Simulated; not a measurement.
# O6W2, BLYP: a self-consistent calculation at fixed positions

Program: an electronic-structure code (development build), plane waves with its own PAW datasets. The cell is strained, with displaced atoms. It was generated, and needn't be a real material.

## Input

Lengths are in Å, energies in eV and positions fractional. Keys for the starting density, mixing and convergence are left out.

```yaml
crystal:
  lattice:
    - [5.67826887, -0.00696049, 0.04637815]
    - [-0.00696049, 5.54615597, -0.03508267]
    - [0.03124976, -0.02363883, 3.88376498]
  atoms:
    - { symbol: O, position: [0.25534062, 0.25760036, 0.4728562] }
    - { symbol: O, position: [0.75136192, 0.74057741, 0.52255226] }
    - { symbol: W, position: [0.23601815, 0.25396535, 0.91538892] }
    - { symbol: W, position: [0.74151317, 0.75501258, 0.06200021] }
    - { symbol: O, position: [0.99494246, 0.99012871, 0.97359329] }
    - { symbol: O, position: [0.51523697, 0.02115035, 7.515e-05] }
    - { symbol: O, position: [0.50928158, 0.49270745, 0.9970062] }
    - { symbol: O, position: [0.00072431, 0.50919635, 0.00804463] }
kpoints:
  mp_grid: { grid: [3, 3, 5], shift: [0.5, 0.0, 0.0] }
magnetization:
  spin_polarized: false
scf:
  occupations: { method: fermi_dirac, width: 0.0187 }
  lower_state_search: "off"
hamiltonian:
  pseudopotentials: { kind: paw }
  xc: blyp
basis:
  ecutwfc: 420
```

## Result

- Free energy: -24236.7844 eV per cell, -3029.5980 eV per atom (its zero depends on the PAW datasets)
- Energy extrapolated to zero smearing: -24236.7844 eV per cell
- Valence electrons: 64
- k-points at the start of the run: 23
- Spin: not polarised

Electrons near each atom are the smooth valence density's integral over a sphere (radii in Å: O 0.95, W 1.40). The spheres may overlap, only waves up to 11 Å⁻¹ are summed, and the values aren't ionic charges.

| Atom | Electrons |
|---|---|
| O 1 | 5.83 |
| O 2 | 5.78 |
| W 3 | 12.99 |
| W 4 | 13.00 |
| O 5 | 5.69 |
| O 6 | 5.66 |
| O 7 | 5.67 |
| O 8 | 5.69 |

Long-wave Fourier components of the smooth valence density, as its integral over the cell times exp(-iG·r), in electrons:

| h k l | d, Å | Re | Im |
|---|---|---|---|
| 1 0 0 | 5.678 | 0.24 | 1.09 |
| 0 1 0 | 5.546 | -0.58 | -0.30 |
| 1 -1 0 | 3.972 | 28.0 | 0.37 |
| 1 1 0 | 3.963 | -27.9 | 1.28 |
| 0 0 1 | 3.883 | 26.0 | 1.67 |
| 1 0 1 | 3.230 | 5.58 | 2.26 |
| 0 1 -1 | 3.200 | -4.83 | -0.56 |
| 1 0 -1 | 3.181 | -4.96 | 0.31 |
| 0 1 1 | 3.163 | 5.68 | 0.89 |
| 2 0 0 | 2.839 | -4.55 | -2.65 |
| 1 -1 1 | 2.805 | 2.97 | 2.17 |
| 1 1 1 | 2.777 | -2.90 | 1.20 |
| 0 2 0 | 2.773 | -4.56 | -0.04 |
| 1 1 -1 | 2.770 | -3.25 | 0.65 |

This state isn't known to be the ground state.
